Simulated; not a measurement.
# TlBr, Hartree-Fock: a self-consistent calculation at fixed positions

Program: an electronic-structure code (development build), plane waves with its own PAW datasets. The cell is a known structure type with other elements put in, at an estimated volume. It was generated, and needn't be a real material.

## Input

Lengths are in Å, energies in eV and positions fractional. Keys for the starting density, mixing and convergence are left out.

```yaml
crystal:
  lattice:
    - [3.899121, 0.0, 0.0]
    - [0.0, 3.899121, 0.0]
    - [0.0, 0.0, 3.899121]
  atoms:
    - { symbol: Tl, position: [0.0, 0.0, 0.0] }
    - { symbol: Br, position: [0.5, 0.5, 0.5] }
kpoints:
  mp_grid: { grid: [3, 3, 3], shift: [0, 0, 0] }
magnetization:
  spin_polarized: false
scf:
  occupations: { method: fermi_dirac }
hamiltonian:
  pseudopotentials: { kind: paw }
  xc: hf
basis:
  ecutwfc: 420
```

## Result

The hybrid ran on the mesh above. Its free energy and density were then corrected to a 5×5×5 mesh, by adding the change that a PBE run showed between the two meshes.

- Free energy: -14056.7418 eV per cell, -7028.3709 eV per atom (its zero depends on the PAW datasets)
- Valence electrons: 20
- k-points at the start of the run: 4
- Spin: not polarised

Electrons near each atom are the smooth valence density's integral over a sphere (radii in Å: Tl 1.40, Br 1.40). The spheres may overlap, only waves up to 11 Å⁻¹ are summed, and the values aren't ionic charges.

| Atom | Electrons |
|---|---|
| Tl 1 | 11.12 |
| Br 2 | 6.18 |

Long-wave Fourier components of the smooth valence density, as its integral over the cell times exp(-iG·r), in electrons:

| h k l | d, Å | Re | Im |
|---|---|---|---|
| 0 0 1 | 3.899 | 4.37 | 0.00 |
| 0 1 0 | 3.899 | 4.37 | 0.00 |
| 1 0 0 | 3.899 | 4.37 | 0.00 |
| 0 1 1 | 2.757 | 8.78 | 0.00 |
| 0 1 -1 | 2.757 | 8.78 | 0.00 |
| 1 0 1 | 2.757 | 8.78 | 0.00 |
| 1 0 -1 | 2.757 | 8.78 | 0.00 |
| 1 1 0 | 2.757 | 8.78 | 0.00 |
| 1 -1 0 | 2.757 | 8.78 | 0.00 |
| 1 1 1 | 2.251 | 3.57 | 0.00 |
| 1 1 -1 | 2.251 | 3.57 | 0.00 |
| 1 -1 1 | 2.251 | 3.57 | 0.00 |
| 1 -1 -1 | 2.251 | 3.57 | 0.00 |
| 0 0 2 | 1.950 | 4.29 | 0.00 |

A later search on this cell and these settings reached a state 25 meV per atom lower, so the state above isn't the ground state.
